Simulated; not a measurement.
# TaOIn, revPBE0: a self-consistent calculation at fixed positions

Program: an electronic-structure code (development build), plane waves with its own PAW datasets. The system is an isolated atom, molecule or cluster in a periodic box.

## Input

Lengths are in Å, energies in eV and positions fractional. Keys for the starting density, mixing and convergence are left out.

```yaml
crystal:
  lattice:
    - [9.097227, 0.0, 0.0]
    - [0.0, 9.529531, 0.0]
    - [0.0, 0.0, 12.193154]
  atoms:
    - { symbol: Ta, position: [0.537463299, 0.441553908, 0.345095414] }
    - { symbol: O, position: [0.477340599, 0.50447717, 0.494460019] }
    - { symbol: In, position: [0.462536701, 0.558446092, 0.654904586] }
kpoints:
  mp_grid: { grid: [1, 1, 1], shift: [0, 0, 0] }
magnetization:
  spin_polarized: false
scf:
  occupations: { method: cold, width: 0.1744 }
hamiltonian:
  pseudopotentials: { kind: paw }
  xc: revpbe0
basis:
  ecutwfc: 420
```

## Result

- Free energy: -16103.9831 eV per cell, -5367.9944 eV per atom (its zero depends on the PAW datasets)
- Valence electrons: 32
- k-points at the start of the run: 1
- Spin: not polarised

Electrons near each atom are the smooth valence density's integral over a sphere (radii in Å: Ta 1.40, O 0.95, In 1.40). The spheres may overlap, only waves up to 11 Å⁻¹ are summed, and the values aren't ionic charges.

| Atom | Electrons |
|---|---|
| Ta 1 | 10.82 |
| O 2 | 5.68 |
| In 3 | 11.38 |

Long-wave Fourier components of the smooth valence density, as its integral over the cell times exp(-iG·r), in electrons:

| h k l | d, Å | Re | Im |
|---|---|---|---|
| 0 0 1 | 12.193 | -19.9 | -0.37 |
| 0 1 0 | 9.530 | -28.3 | 0.22 |
| 1 0 0 | 9.097 | -29.0 | -0.91 |
| 0 1 1 | 7.508 | 11.1 | -0.03 |
| 0 1 -1 | 7.508 | 24.6 | -0.17 |
| 1 0 1 | 7.291 | 22.5 | 0.81 |
| 1 0 -1 | 7.291 | 13.9 | 0.80 |
| 1 1 0 | 6.580 | 27.6 | 0.59 |
| 1 -1 0 | 6.580 | 23.9 | 1.29 |
| 0 0 2 | 6.097 | -2.15 | 0.43 |
| 1 1 1 | 5.791 | -15.1 | -0.35 |
| 1 1 -1 | 5.791 | -19.8 | -0.94 |
| 1 -1 1 | 5.791 | -25.2 | -0.89 |
| 1 -1 -1 | 5.791 | -5.58 | -1.09 |

This state isn't known to be the ground state.
